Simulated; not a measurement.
# TeAl2O6Cl, HSE06: a self-consistent calculation at fixed positions

Program: an electronic-structure code (development build), plane waves with its own PAW datasets. The cell is a known structure type with other elements put in, at an estimated volume. It was generated, and needn't be a real material.

## Input

Lengths are in Å, energies in eV and positions fractional. Keys for the starting density, mixing and convergence are left out.

```yaml
crystal:
  lattice:
    - [5.449516, 0.0, 0.0]
    - [-2.724758, 4.719423, 0.0]
    - [0.0, 0.0, 7.647111]
  atoms:
    - { symbol: Te, position: [0.0, 0.0, 0.0] }
    - { symbol: Al, position: [0.3333, 0.6667, 0.0] }
    - { symbol: Al, position: [0.6667, 0.3333, 0.0] }
    - { symbol: O, position: [0.0, 0.63615, 0.1334] }
    - { symbol: O, position: [0.36385, 0.36385, 0.1334] }
    - { symbol: O, position: [0.63615, 0.0, 0.1334] }
    - { symbol: O, position: [0.36385, 0.0, 0.8666] }
    - { symbol: O, position: [0.63615, 0.63615, 0.8666] }
    - { symbol: O, position: [0.0, 0.36385, 0.8666] }
    - { symbol: Cl, position: [0.0, 0.0, 0.5] }
kpoints:
  mp_grid: { grid: [2, 2, 1], shift: [0, 0, 0] }
magnetization:
  spin_polarized: false
scf:
  occupations: { method: fermi_dirac }
hamiltonian:
  pseudopotentials: { kind: paw }
  xc: hse06
basis:
  ecutwfc: 420
```

## Result

The hybrid ran on the mesh above. Its free energy and density were then corrected to a 4×4×3 mesh, by adding the change that a PBE run showed between the two meshes.

- Free energy: -12539.5842 eV per cell, -1253.9584 eV per atom (its zero depends on the PAW datasets)
- Valence electrons: 65
- k-points at the start of the run: 3
- Spin: not polarised

Electrons near each atom are the smooth valence density's integral over a sphere (radii in Å: Te 1.40, Al 1.40, O 0.95, Cl 1.28). The spheres may overlap, only waves up to 11 Å⁻¹ are summed, and the values aren't ionic charges.

| Atom | Electrons |
|---|---|
| Te 1 | 13.77 |
| Al 2 | 2.84 |
| Al 3 | 2.84 |
| O 4 | 5.61 |
| O 5 | 5.61 |
| O 6 | 5.61 |
| O 7 | 5.61 |
| O 8 | 5.61 |
| O 9 | 5.61 |
| Cl 10 | 5.86 |

Long-wave Fourier components of the smooth valence density, as its integral over the cell times exp(-iG·r), in electrons:

| h k l | d, Å | Re | Im |
|---|---|---|---|
| 0 0 1 | 7.647 | 35.2 | 0.00 |
| 1 0 0 | 4.719 | 12.6 | 0.00 |
| 0 1 0 | 4.719 | 12.6 | 0.00 |
| 1 -1 0 | 4.719 | 12.6 | 0.00 |
| 1 0 1 | 4.016 | 3.30 | 0.00 |
| 1 0 -1 | 4.016 | 3.30 | 0.00 |
| 0 1 1 | 4.016 | 3.30 | 0.00 |
| 0 1 -1 | 4.016 | 3.30 | 0.00 |
| 1 -1 1 | 4.016 | 3.29 | 0.00 |
| 1 -1 -1 | 4.016 | 3.29 | 0.00 |
| 0 0 2 | 3.824 | 14.0 | 0.00 |
| 0 1 2 | 2.971 | 12.3 | 0.00 |
| 0 1 -2 | 2.971 | 12.3 | 0.00 |
| 1 0 2 | 2.971 | 12.3 | 0.00 |

A later search on this cell and these settings reached a state 12 meV per atom lower, so the state above isn't the ground state.
